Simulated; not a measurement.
# Cs2Ag2Cl4, PBE: a self-consistent calculation at fixed positions

Program: an electronic-structure code (development build), plane waves with its own PAW datasets. The cell is a known structure type with other elements put in, at an estimated volume. It was generated, and needn't be a real material.

## Input

Lengths are in Å, energies in eV and positions fractional. Keys for the starting density, mixing and convergence are left out.

```yaml
crystal:
  lattice:
    - [0.0, 4.44014, 0.0]
    - [9.653112, -2.22007, 0.0]
    - [0.0, 0.0, -5.771203]
  atoms:
    - { symbol: Cs, position: [0.583, 0.166, 0.75] }
    - { symbol: Cs, position: [0.417, 0.834, 0.25] }
    - { symbol: Ag, position: [0.2, 0.4, 0.25] }
    - { symbol: Ag, position: [0.8, 0.6, 0.75] }
    - { symbol: Cl, position: [0.929, 0.858, 0.75] }
    - { symbol: Cl, position: [0.071, 0.142, 0.25] }
    - { symbol: Cl, position: [0.22, 0.44, 0.75] }
    - { symbol: Cl, position: [0.78, 0.56, 0.25] }
kpoints:
  mp_grid: { grid: [4, 2, 3], shift: [0.5, 0.5, 0.5] }
magnetization:
  spin_polarized: false
scf:
  occupations: { method: fermi_dirac }
  lower_state_search: "off"
hamiltonian:
  pseudopotentials: { kind: paw }
  xc: pbe
basis:
  ecutwfc: 420
```

## Result

- Free energy: -30850.4335 eV per cell, -3856.3042 eV per atom (its zero depends on the PAW datasets)
- Energy extrapolated to zero smearing: -30850.4335 eV per cell
- Valence electrons: 84
- k-points at the start of the run: 8
- Spin: not polarised

Electrons near each atom are the smooth valence density's integral over a sphere (radii in Å: Cs 1.40, Ag 1.40, Cl 1.28). The spheres may overlap, only waves up to 11 Å⁻¹ are summed, and the values aren't ionic charges.

| Atom | Electrons |
|---|---|
| Cs 1 | 6.69 |
| Cs 2 | 6.69 |
| Ag 3 | 17.90 |
| Ag 4 | 17.90 |
| Cl 5 | 6.22 |
| Cl 6 | 6.22 |
| Cl 7 | 6.19 |
| Cl 8 | 6.19 |

Long-wave Fourier components of the smooth valence density, as its integral over the cell times exp(-iG·r), in electrons:

| h k l | d, Å | Re | Im |
|---|---|---|---|
| 0 1 0 | 9.653 | -25.4 | 0.00 |
| 0 1 1 | 4.953 | -13.7 | 0.00 |
| 0 1 -1 | 4.953 | 13.7 | 0.00 |
| 0 2 0 | 4.827 | 9.94 | 0.00 |
| 1 0 0 | 4.327 | 11.9 | 0.00 |
| 1 -1 0 | 4.327 | 11.9 | 0.00 |
| 0 2 1 | 3.702 | 19.6 | 0.00 |
| 0 2 -1 | 3.702 | -19.6 | 0.00 |
| 1 1 0 | 3.655 | -25.9 | 0.00 |
| 1 -2 0 | 3.655 | -25.9 | 0.00 |
| 1 0 1 | 3.462 | -25.6 | 0.00 |
| 1 0 -1 | 3.462 | 25.6 | 0.00 |
| 1 -1 1 | 3.462 | 25.6 | 0.00 |
| 1 -1 -1 | 3.462 | -25.6 | 0.00 |

This state isn't known to be the ground state.
